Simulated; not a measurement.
# Nb2O7Tm2, r2SCAN: a self-consistent calculation at fixed positions

Program: an electronic-structure code (development build), plane waves with its own PAW datasets. The cell is a crystal's, with a point defect. It was generated, and needn't be a real material.

## Input

Lengths are in Å, energies in eV and positions fractional. Keys for the starting density, mixing and convergence are left out.

```yaml
crystal:
  lattice:
    - [-0.056081, 5.059504, -0.040375]
    - [5.484715, -0.056081, -0.070809]
    - [2.790804, 2.545323, -5.828933]
  atoms:
    - { symbol: Nb, position: [0.956706, 0.999293, 0.010442] }
    - { symbol: Nb, position: [0.745591, 0.222029, 0.471512] }
    - { symbol: O, position: [0.199902, 0.317352, 0.853966] }
    - { symbol: O, position: [0.106865, 0.177384, 0.293341] }
    - { symbol: O, position: [0.896264, 0.835039, 0.823063] }
    - { symbol: O, position: [0.557955, 0.472173, 0.348104] }
    - { symbol: O, position: [0.528679, 0.900577, 0.694708] }
    - { symbol: O, position: [0.843143, 0.382856, 0.657076] }
    - { symbol: O, position: [0.192144, 0.748608, 0.160402] }
    - { symbol: Tm, position: [0.517576, 0.480838, 0.959104] }
    - { symbol: Tm, position: [0.234068, 0.767716, 0.509232] }
kpoints:
  mp_grid: { grid: [4, 4, 3], shift: [0.0, 0.5, 0.0] }
magnetization:
  spin_polarized: false
scf:
  occupations: { method: fermi_dirac }
  lower_state_search: standard
hamiltonian:
  pseudopotentials: { kind: paw }
  xc: r2scan
basis:
  ecutwfc: 500
```

## Result

- Free energy: -38963.2369 eV per cell, -3542.1124 eV per atom (its zero depends on the PAW datasets)
- Energy extrapolated to zero smearing: -38962.8998 eV per cell
- Valence electrons: 114
- k-points at the start of the run: 24
- Spin: not polarised

Electrons near each atom are the smooth valence density's integral over a sphere (radii in Å: Nb 1.40, O 0.95, Tm 1.40). The spheres may overlap, only waves up to 11 Å⁻¹ are summed, and the values aren't ionic charges.

| Atom | Electrons |
|---|---|
| Nb 1 | 11.75 |
| Nb 2 | 12.51 |
| O 3 | 5.82 |
| O 4 | 5.76 |
| O 5 | 5.72 |
| O 6 | 5.77 |
| O 7 | 5.84 |
| O 8 | 5.68 |
| O 9 | 5.61 |
| Tm 10 | 20.80 |
| Tm 11 | 20.69 |

Long-wave Fourier components of the smooth valence density, as its integral over the cell times exp(-iG·r), in electrons:

| h k l | d, Å | Re | Im |
|---|---|---|---|
| 0 0 1 | 5.771 | -1.36 | 8.47 |
| 0 1 1 | 5.004 | -12.9 | -9.18 |
| 0 1 0 | 4.902 | -7.82 | 6.26 |
| 1 0 1 | 4.660 | -12.2 | 2.62 |
| 1 0 0 | 4.606 | -3.41 | -7.88 |
| 1 -1 0 | 3.758 | 3.85 | -2.74 |
| 1 1 1 | 3.678 | -5.05 | -1.74 |
| 0 1 2 | 3.189 | 5.32 | -3.54 |
| 1 -1 -1 | 3.158 | 49.4 | 1.12 |
| 1 1 2 | 3.144 | 39.7 | 11.6 |
| 1 -1 1 | 3.140 | 43.2 | 1.23 |
| 0 1 -1 | 3.111 | -6.29 | -5.44 |
| 1 0 2 | 3.086 | -11.1 | -12.7 |
| 1 1 0 | 3.061 | 44.2 | -1.99 |

This state isn't known to be the ground state.
